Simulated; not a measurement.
# SnAg2S4Ba, a composed functional: a self-consistent calculation at fixed positions

Program: an electronic-structure code (development build), plane waves with its own PAW datasets. The cell is disordered. It was generated, and needn't be a real material.

## Input

Lengths are in Å, energies in eV and positions fractional. Keys for the starting density, mixing and convergence are left out.

```yaml
crystal:
  lattice:
    - [5.745806, -0.668371, 1.156937]
    - [-0.540526, 5.527828, 0.991421]
    - [-0.424715, 1.660594, 6.535746]
  atoms:
    - { symbol: Sn, position: [0.084358, 0.564021, 0.594057] }
    - { symbol: Ag, position: [0.422203, 0.062264, 0.871047] }
    - { symbol: Ag, position: [0.693265, 0.369308, 0.415601] }
    - { symbol: S, position: [0.829261, 0.645744, 0.910053] }
    - { symbol: S, position: [0.02659, 0.072206, 0.574857] }
    - { symbol: S, position: [0.41266, 0.347717, 0.12014] }
    - { symbol: S, position: [0.488494, 0.689167, 0.721688] }
    - { symbol: Ba, position: [0.894405, 0.047685, 0.131909] }
kpoints:
  mp_grid: { grid: [3, 4, 3], shift: [0.5, 0.5, 0.5] }
magnetization:
  spin_polarized: false
scf:
  occupations: { method: fermi_dirac }
  lower_state_search: "off"
hamiltonian:
  pseudopotentials: { kind: paw }
  xc:
    exchange: { pbe: { weight: 1.0, kappa: 0.475, mu: 0.1002 } }
    correlation: pbe
basis:
  ecutwfc: 420
```

## Result

- Free energy: -30227.3207 eV per cell, -3778.4151 eV per atom (its zero depends on the PAW datasets)
- Energy extrapolated to zero smearing: -30227.2534 eV per cell
- Valence electrons: 86
- k-points at the start of the run: 18
- Spin: not polarised

Electrons near each atom are the smooth valence density's integral over a sphere (radii in Å: Sn 1.40, Ag 1.40, S 1.32, Ba 1.40). The spheres may overlap, only waves up to 11 Å⁻¹ are summed, and the values aren't ionic charges.

| Atom | Electrons |
|---|---|
| Sn 1 | 12.12 |
| Ag 2 | 17.87 |
| Ag 3 | 17.91 |
| S 4 | 5.19 |
| S 5 | 5.11 |
| S 6 | 5.07 |
| S 7 | 5.08 |
| Ba 8 | 7.36 |

Long-wave Fourier components of the smooth valence density, as the integral over the cell of the density times exp(-iG·r), in electrons:

| h k l | d, Å | Re | Im |
|---|---|---|---|
| 0 0 1 | 6.028 | -5.50 | 11.2 |
| 1 0 0 | 5.706 | -6.89 | 6.80 |
| 0 1 1 | 5.110 | 12.1 | 9.12 |
| 0 1 0 | 4.986 | -3.09 | -13.5 |
| 1 0 1 | 4.608 | 2.47 | -13.0 |
| 1 -1 0 | 4.285 | -13.5 | -20.0 |
| 1 -1 -1 | 3.963 | 8.83 | 9.79 |
| 1 0 -1 | 3.797 | -26.3 | -4.69 |
| 1 1 1 | 3.667 | -17.2 | -19.4 |
| 1 1 0 | 3.382 | -1.48 | 0.12 |
| 0 1 2 | 3.308 | 4.30 | 0.80 |
| 0 1 -1 | 3.208 | 29.1 | -4.48 |
| 1 -1 1 | 3.157 | 8.57 | -8.21 |
| 0 0 2 | 3.014 | 8.81 | 9.46 |

This state isn't known to be the ground state.
